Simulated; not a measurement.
# Al4Cu2Mg2, PBE: a self-consistent calculation at fixed positions

Program: an electronic-structure code (development build), plane waves with its own PAW datasets. The cell is a slab in vacuum. It was generated, and needn't be a real material.

## Input

Lengths are in Å, energies in eV and positions fractional. Keys for the starting density, mixing and convergence are left out.

```yaml
crystal:
  lattice:
    - [4.926779, 0.0, 0.0]
    - [1.556686, -3.610806, 0.0]
    - [0.0, 0.0, 18.288667]
  atoms:
    - { symbol: Al, position: [0.266245, 0.390487, 0.296722], spin: 0.0 }
    - { symbol: Al, position: [0.747666, 0.601762, 0.109972], spin: 0.0 }
    - { symbol: Al, position: [0.640391, 0.61873, 0.354362], spin: 0.0 }
    - { symbol: Al, position: [0.287822, 0.400696, 0.139096], spin: 0.0 }
    - { symbol: Cu, position: [0.430444, 0.804261, 0.228214], spin: 1.0 }
    - { symbol: Cu, position: [0.574736, 0.231702, 0.030697], spin: 1.0 }
    - { symbol: Mg, position: [0.835794, 0.102675, 0.221561], spin: 0.0 }
    - { symbol: Mg, position: [0.162226, 0.930616, 0.043948], spin: 0.0 }
kpoints:
  mp_grid: { grid: [4, 5, 1], shift: [0.5, 0.0, 0.0] }
magnetization:
  spin_polarized: true
scf:
  occupations: { method: fermi_dirac }
hamiltonian:
  pseudopotentials: { kind: paw }
  xc: pbe
basis:
  ecutwfc: 420
```

## Result

- Free energy: -19245.6184 eV per cell, -2405.7023 eV per atom (its zero depends on the PAW datasets)
- Energy extrapolated to zero smearing: -19245.5558 eV per cell
- Valence electrons: 70
- k-points at the start of the run: 10
- Spin: collinear, with every site's spin moment under 0.01 μB

Electrons near each atom are the smooth valence density's integral over a sphere (radii in Å: Al 1.40, Cu 1.40, Mg 1.40). The spheres may overlap, only waves up to 11 Å⁻¹ are summed, and the values aren't ionic charges.

| Atom | Electrons |
|---|---|
| Al 1 | 2.09 |
| Al 2 | 2.24 |
| Al 3 | 1.84 |
| Al 4 | 2.34 |
| Cu 5 | 18.84 |
| Cu 6 | 18.53 |
| Mg 7 | 9.06 |
| Mg 8 | 9.04 |

Long-wave Fourier components of the smooth valence density, as its integral over the cell times exp(-iG·r), in electrons:

| h k l | d, Å | Re | Im |
|---|---|---|---|
| 0 0 1 | 18.289 | 33.8 | -43.7 |
| 0 0 2 | 9.144 | -4.21 | -21.4 |
| 0 0 3 | 6.096 | 9.83 | 5.30 |
| 0 0 4 | 4.572 | 32.8 | -7.21 |
| 1 0 0 | 4.524 | -22.9 | 0.26 |
| 1 0 1 | 4.392 | -12.6 | 14.5 |
| 1 0 -1 | 4.392 | -10.2 | -12.5 |
| 1 0 2 | 4.055 | 0.40 | 7.77 |
| 1 0 -2 | 4.055 | 1.31 | -2.85 |
| 0 0 5 | 3.658 | 24.1 | -35.6 |
| 1 0 3 | 3.633 | -5.15 | -3.59 |
| 1 0 -3 | 3.633 | -6.48 | 5.91 |
| 0 1 0 | 3.611 | 17.1 | -2.15 |
| 1 1 0 | 3.602 | 18.9 | -2.21 |

This state isn't known to be the ground state.
